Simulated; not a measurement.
# Cl8Ba4, a composed functional: a self-consistent calculation at fixed positions

Program: an electronic-structure code (development build), plane waves with its own PAW datasets. The cell matches entry 1527182 of the Crystallography Open Database, at 0.968 times its volume per atom.

## Input

Lengths are in Å, energies in eV and positions fractional. Keys for the starting density, mixing and convergence are left out.

```yaml
crystal:
  lattice:
    - [7.78005602, 0.0, 0.0]
    - [0.0, 4.67990401, 0.0]
    - [0.0, 0.0, 9.31925083]
  atoms:
    - { symbol: Cl, position: [0.1504, 0.25, 0.413] }
    - { symbol: Cl, position: [0.3496, 0.75, 0.913] }
    - { symbol: Cl, position: [0.6504, 0.25, 0.087] }
    - { symbol: Cl, position: [0.8496, 0.75, 0.587] }
    - { symbol: Ba, position: [0.2514, 0.25, 0.1209] }
    - { symbol: Ba, position: [0.2486, 0.75, 0.6209] }
    - { symbol: Ba, position: [0.7514, 0.25, 0.3791] }
    - { symbol: Ba, position: [0.7486, 0.75, 0.8791] }
    - { symbol: Cl, position: [0.029, 0.25, 0.8392] }
    - { symbol: Cl, position: [0.471, 0.75, 0.3392] }
    - { symbol: Cl, position: [0.529, 0.25, 0.6608] }
    - { symbol: Cl, position: [0.971, 0.75, 0.1608] }
kpoints:
  mp_grid: { grid: [3, 4, 2], shift: [0.5, 0.5, 0.0] }
magnetization:
  spin_polarized: false
scf:
  occupations: { method: fermi_dirac, width: 0.0196 }
  lower_state_search: "off"
hamiltonian:
  pseudopotentials: { kind: paw }
  xc: { exchange: rpw86, correlation: lyp }
basis:
  ecutwfc: 420
```

## Result

- Free energy: -32803.8239 eV per cell, -2733.6520 eV per atom (its zero depends on the PAW datasets)
- Energy extrapolated to zero smearing: -32803.8239 eV per cell
- Valence electrons: 96
- k-points at the start of the run: 8
- Spin: not polarised

Electrons near each atom are the smooth valence density's integral over a sphere (radii in Å: Cl 1.28, Ba 1.40). The spheres may overlap, only waves up to 11 Å⁻¹ are summed, and the values aren't ionic charges.

| Atom | Electrons |
|---|---|
| Cl 1 | 6.30 |
| Cl 2 | 6.30 |
| Cl 3 | 6.30 |
| Cl 4 | 6.30 |
| Ba 5 | 7.33 |
| Ba 6 | 7.33 |
| Ba 7 | 7.33 |
| Ba 8 | 7.33 |
| Cl 9 | 6.24 |
| Cl 10 | 6.24 |
| Cl 11 | 6.24 |
| Cl 12 | 6.24 |

Long-wave Fourier components of the smooth valence density, as its integral over the cell times exp(-iG·r), in electrons:

| h k l | d, Å | Re | Im |
|---|---|---|---|
| 1 0 1 | 5.972 | 0.36 | 0.00 |
| 1 0 -1 | 5.972 | 0.36 | 0.00 |
| 0 0 2 | 4.660 | 1.83 | 0.00 |
| 0 1 1 | 4.182 | -8.29 | 0.00 |
| 0 1 -1 | 4.182 | 8.29 | 0.00 |
| 1 0 2 | 3.998 | -3.35 | 0.00 |
| 1 0 -2 | 3.998 | 3.35 | 0.00 |
| 2 0 0 | 3.890 | -8.16 | 0.00 |
| 1 1 1 | 3.684 | -2.80 | 0.00 |
| 1 1 -1 | 3.684 | -2.80 | 0.00 |
| 1 -1 1 | 3.684 | 2.80 | 0.00 |
| 1 -1 -1 | 3.684 | 2.80 | 0.00 |
| 2 0 1 | 3.590 | -3.28 | 0.00 |
| 2 0 -1 | 3.590 | 3.28 | 0.00 |

This state isn't known to be the ground state.
